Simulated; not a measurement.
# GdSb, PBE: a self-consistent calculation at fixed positions

Program: an electronic-structure code (development build), plane waves with its own PAW datasets. The cell is a known structure type with other elements put in, then strained and with its atoms displaced. It was generated, and needn't be a real material.

## Input

Lengths are in Å, energies in eV and positions fractional. Keys for the starting density, mixing and convergence are left out.

```yaml
crystal:
  lattice:
    - [0.020701, 3.051459, 3.065045]
    - [3.140993, 0.004813, 3.080934]
    - [3.085597, 3.011952, 0.060209]
  atoms:
    - { symbol: Gd, position: [0.053362, 0.014284, 0.946454] }
    - { symbol: Sb, position: [0.463103, 0.537102, 0.515959] }
kpoints:
  mp_grid: { grid: [5, 5, 5], shift: [0.0, 0.5, 0.5] }
magnetization:
  spin_polarized: false
scf:
  occupations: { method: fermi_dirac }
  lower_state_search: "off"
hamiltonian:
  pseudopotentials: { kind: paw }
  xc: pbe
basis:
  ecutwfc: 420
```

## Result

- Free energy: -15811.4360 eV per cell, -7905.7180 eV per atom (its zero depends on the PAW datasets)
- Energy extrapolated to zero smearing: -15811.0127 eV per cell
- Valence electrons: 33
- k-points at the start of the run: 63
- Spin: not polarised

Electrons near each atom are the smooth valence density's integral over a sphere (radii in Å: Gd 1.40, Sb 1.40). The spheres may overlap, only waves up to 11 Å⁻¹ are summed, and the values aren't ionic charges.

| Atom | Electrons |
|---|---|
| Gd 1 | 15.91 |
| Sb 2 | 13.35 |

Long-wave Fourier components of the smooth valence density, as the integral over the cell of the density times exp(-iG·r), in electrons:

| h k l | d, Å | Re | Im |
|---|---|---|---|
| 1 1 1 | 3.564 | 1.80 | -0.03 |
| 0 1 0 | 3.555 | 2.02 | 1.29 |
| 1 0 0 | 3.532 | 1.38 | -6.28 |
| 0 0 1 | 3.471 | 1.15 | 4.91 |
| 0 1 1 | 3.102 | 19.1 | -0.38 |
| 1 1 0 | 3.042 | 18.7 | -4.37 |
| 1 0 1 | 3.029 | 19.5 | 1.20 |
| 1 2 1 | 2.200 | 13.6 | -3.47 |
| 1 -1 0 | 2.180 | 13.0 | 1.05 |
| 2 1 1 | 2.162 | 13.1 | -2.23 |
| 1 1 2 | 2.155 | 13.4 | 0.54 |
| 1 0 -1 | 2.145 | 11.7 | -2.51 |
| 0 1 -1 | 2.131 | 12.8 | -3.84 |
| 0 2 1 | 1.879 | 1.42 | 3.79 |

This state isn't known to be the ground state. Spin polarisation was switched off, and a magnetic state may lie much lower.
